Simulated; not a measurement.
# Tb2Cu2Sb4, PBE: a self-consistent calculation at fixed positions

Program: an electronic-structure code (development build), plane waves with its own PAW datasets. The cell is strained, with displaced atoms. It was generated, and needn't be a real material.

## Input

Lengths are in Å, energies in eV and positions fractional. Keys for the starting density, mixing and convergence are left out.

```yaml
crystal:
  lattice:
    - [4.275463, 0.002518, 0.004045]
    - [0.002518, 4.264239, 0.005557]
    - [0.009397, 0.012909, 9.907786]
  atoms:
    - { symbol: Tb, position: [0.279968, 0.245721, 0.742412] }
    - { symbol: Tb, position: [0.736284, 0.710239, 0.266182] }
    - { symbol: Cu, position: [0.750152, 0.252142, 0.022644] }
    - { symbol: Cu, position: [0.213784, 0.723785, 0.002351] }
    - { symbol: Sb, position: [0.705524, 0.216188, 0.500258] }
    - { symbol: Sb, position: [0.262532, 0.73908, 0.523164] }
    - { symbol: Sb, position: [0.259722, 0.31591, 0.177732] }
    - { symbol: Sb, position: [0.752903, 0.7653, 0.828987] }
kpoints:
  mp_grid: { grid: [4, 4, 2], shift: [0.5, 0.0, 0.5] }
magnetization:
  spin_polarized: true
scf:
  occupations: { method: cold, width: 0.0158 }
hamiltonian:
  pseudopotentials: { kind: paw }
  xc: pbe
basis:
  ecutwfc: 420
```

## Result

- Free energy: -59079.4741 eV per cell, -7384.9343 eV per atom (its zero depends on the PAW datasets)
- Energy extrapolated to zero smearing: -59079.4740 eV per cell
- Valence electrons: 136
- k-points at the start of the run: 16
- Spin: collinear
- Total spin moment of the cell: about 0.0 μB

Electrons near each atom are the smooth valence density's integral over a sphere (radii in Å: Tb 1.40, Cu 1.40, Sb 1.40). The spheres may overlap, only waves up to 11 Å⁻¹ are summed, and the values aren't ionic charges. The spin moments are the program's own, from other spheres that don't overlap.

| Atom | Electrons | Spin moment, μB |
|---|---|---|
| Tb 1 | 16.83 | -5.82 |
| Tb 2 | 16.86 | 5.78 |
| Cu 3 | 18.46 | 0.00 |
| Cu 4 | 18.52 | 0.00 |
| Sb 5 | 13.23 | 0.01 |
| Sb 6 | 13.23 | 0.00 |
| Sb 7 | 13.37 | -0.01 |
| Sb 8 | 13.22 | 0.00 |

Long-wave Fourier components of the smooth valence density, as its integral over the cell times exp(-iG·r), in electrons:

| h k l | d, Å | Re | Im |
|---|---|---|---|
| 0 0 1 | 9.908 | 18.9 | -1.02 |
| 0 0 2 | 4.954 | 12.7 | -6.57 |
| 1 0 0 | 4.276 | -4.69 | 0.23 |
| 0 1 0 | 4.264 | -7.99 | 0.45 |
| 1 0 1 | 3.928 | 19.1 | -0.62 |
| 1 0 -1 | 3.923 | -4.05 | 1.04 |
| 0 1 1 | 3.921 | -0.41 | 8.52 |
| 0 1 -1 | 3.913 | -10.5 | -8.63 |
| 0 0 3 | 3.303 | -2.61 | -2.15 |
| 1 0 2 | 3.240 | -14.1 | 1.26 |
| 0 1 2 | 3.236 | -16.2 | 4.40 |
| 1 0 -2 | 3.234 | 21.5 | -0.23 |
| 0 1 -2 | 3.228 | 22.5 | -2.50 |
| 1 1 0 | 3.021 | 5.86 | 12.7 |

This state isn't known to be the ground state. An open f shell has many self-consistent states, and a run often ends in a higher one.
